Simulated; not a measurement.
# Zn4Sn4Sr4, r2SCAN: a self-consistent calculation at fixed positions

Program: an electronic-structure code (development build), plane waves with its own PAW datasets. The cell is a known structure type with other elements put in, at an estimated volume. It was generated, and needn't be a real material.

## Input

Lengths are in Å, energies in eV and positions fractional. Keys for the starting density, mixing and convergence are left out.

```yaml
crystal:
  lattice:
    - [8.2492, 0.0, 0.0]
    - [0.0, 4.961622, 0.0]
    - [0.0, 0.0, 8.824022]
  atoms:
    - { symbol: Zn, position: [0.644, 0.25, 0.066] }
    - { symbol: Zn, position: [0.856, 0.75, 0.566] }
    - { symbol: Zn, position: [0.144, 0.25, 0.434] }
    - { symbol: Zn, position: [0.356, 0.75, 0.934] }
    - { symbol: Sn, position: [0.278, 0.25, 0.108] }
    - { symbol: Sn, position: [0.222, 0.75, 0.608] }
    - { symbol: Sn, position: [0.778, 0.25, 0.392] }
    - { symbol: Sn, position: [0.722, 0.75, 0.892] }
    - { symbol: Sr, position: [0.511, 0.25, 0.688] }
    - { symbol: Sr, position: [0.989, 0.75, 0.188] }
    - { symbol: Sr, position: [0.011, 0.25, 0.812] }
    - { symbol: Sr, position: [0.489, 0.75, 0.312] }
kpoints:
  mp_grid: { grid: [3, 4, 2], shift: [0.0, 0.5, 0.5] }
magnetization:
  spin_polarized: false
scf:
  occupations: { method: gaussian, width: 0.084 }
  lower_state_search: "off"
hamiltonian:
  pseudopotentials: { kind: paw }
  xc: r2scan
basis:
  ecutwfc: 500
```

## Result

- Free energy: -51683.5885 eV per cell, -4306.9657 eV per atom (its zero depends on the PAW datasets)
- Energy extrapolated to zero smearing: -51683.5884 eV per cell
- Valence electrons: 144
- k-points at the start of the run: 4
- Spin: not polarised

Electrons near each atom are the smooth valence density's integral over a sphere (radii in Å: Zn 1.40, Sn 1.40, Sr 1.40). The spheres may overlap, only waves up to 11 Å⁻¹ are summed, and the values aren't ionic charges.

| Atom | Electrons |
|---|---|
| Zn 1 | 10.99 |
| Zn 2 | 10.99 |
| Zn 3 | 10.99 |
| Zn 4 | 10.99 |
| Sn 5 | 12.27 |
| Sn 6 | 12.27 |
| Sn 7 | 12.27 |
| Sn 8 | 12.27 |
| Sr 9 | 7.98 |
| Sr 10 | 7.98 |
| Sr 11 | 7.98 |
| Sr 12 | 7.98 |

Long-wave Fourier components of the smooth valence density, as the integral over the cell of the density times exp(-iG·r), in electrons:

| h k l | d, Å | Re | Im |
|---|---|---|---|
| 1 0 1 | 6.026 | -19.2 | 0.00 |
| 1 0 -1 | 6.026 | -19.2 | 0.00 |
| 0 0 2 | 4.412 | 17.5 | 0.00 |
| 0 1 1 | 4.325 | -18.9 | 0.00 |
| 0 1 -1 | 4.325 | 18.9 | 0.00 |
| 2 0 0 | 4.125 | -23.3 | 0.00 |
| 1 0 2 | 3.890 | -15.1 | 0.00 |
| 1 0 -2 | 3.890 | 15.1 | 0.00 |
| 1 1 1 | 3.830 | -3.51 | 0.00 |
| 1 1 -1 | 3.830 | -3.51 | 0.00 |
| 1 -1 1 | 3.830 | 3.51 | 0.00 |
| 1 -1 -1 | 3.830 | 3.51 | 0.00 |
| 2 0 1 | 3.737 | -3.32 | 0.00 |
| 2 0 -1 | 3.737 | 3.32 | 0.00 |

This state isn't known to be the ground state.
